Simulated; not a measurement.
# Tl4Br4, B3LYP: a self-consistent calculation at fixed positions

Program: an electronic-structure code (development build), plane waves with its own PAW datasets. The cell is strained, with displaced atoms. It was generated, and needn't be a real material.

## Input

Lengths are in Å, energies in eV and positions fractional. Keys for the starting density, mixing and convergence are left out.

```yaml
crystal:
  lattice:
    - [7.930293, -0.136811, -0.104914]
    - [-0.136811, 7.987265, 0.251829]
    - [-0.052457, 0.125914, 3.916651]
  atoms:
    - { symbol: Tl, position: [0.002184, 0.99505, 0.021971] }
    - { symbol: Tl, position: [0.006346, 0.503896, 0.000371] }
    - { symbol: Tl, position: [0.514618, 0.007055, 0.035105] }
    - { symbol: Tl, position: [0.540477, 0.512176, 0.959808] }
    - { symbol: Br, position: [0.251545, 0.2492, 0.470114] }
    - { symbol: Br, position: [0.244318, 0.72959, 0.465941] }
    - { symbol: Br, position: [0.758412, 0.251092, 0.47354] }
    - { symbol: Br, position: [0.759688, 0.755537, 0.495171] }
kpoints:
  mp_grid: { grid: [1, 1, 3], shift: [0, 0, 0] }
magnetization:
  spin_polarized: false
scf:
  occupations: { method: fermi_dirac, width: 0.0755 }
hamiltonian:
  pseudopotentials: { kind: paw }
  xc: b3lyp
basis:
  ecutwfc: 420
```

## Result

The hybrid ran on the mesh above. Its free energy and density were then corrected to a 3×3×5 mesh, by adding the change that a BLYP run showed between the two meshes.

- Free energy: -57020.0956 eV per cell, -7127.5119 eV per atom (its zero depends on the PAW datasets)
- Valence electrons: 80
- k-points at the start of the run: 2
- Spin: not polarised

Electrons near each atom are the smooth valence density's integral over a sphere (radii in Å: Tl 1.40, Br 1.40). The spheres may overlap, only waves up to 11 Å⁻¹ are summed, and the values aren't ionic charges.

| Atom | Electrons |
|---|---|
| Tl 1 | 11.14 |
| Tl 2 | 11.15 |
| Tl 3 | 11.13 |
| Tl 4 | 11.14 |
| Br 5 | 6.07 |
| Br 6 | 6.08 |
| Br 7 | 6.09 |
| Br 8 | 6.11 |

Long-wave Fourier components of the smooth valence density, as its integral over the cell times exp(-iG·r), in electrons:

| h k l | d, Å | Re | Im |
|---|---|---|---|
| 0 1 0 | 7.972 | -0.59 | 0.93 |
| 1 0 0 | 7.925 | 1.30 | 3.28 |
| 1 -1 0 | 5.716 | -0.14 | -1.13 |
| 1 1 0 | 5.529 | -0.51 | 0.00 |
| 0 2 0 | 3.986 | 17.8 | -2.77 |
| 2 0 0 | 3.962 | 16.5 | -6.01 |
| 0 0 1 | 3.910 | 17.4 | -3.45 |
| 1 -2 0 | 3.609 | 0.85 | 0.26 |
| 0 1 1 | 3.601 | -0.29 | -4.08 |
| 2 -1 0 | 3.596 | 0.73 | 2.22 |
| 1 0 -1 | 3.542 | 1.28 | 3.55 |
| 1 2 0 | 3.514 | -1.06 | 4.18 |
| 2 1 0 | 3.502 | 1.78 | 3.54 |
| 1 0 1 | 3.472 | -0.96 | 0.81 |

This state isn't known to be the ground state.
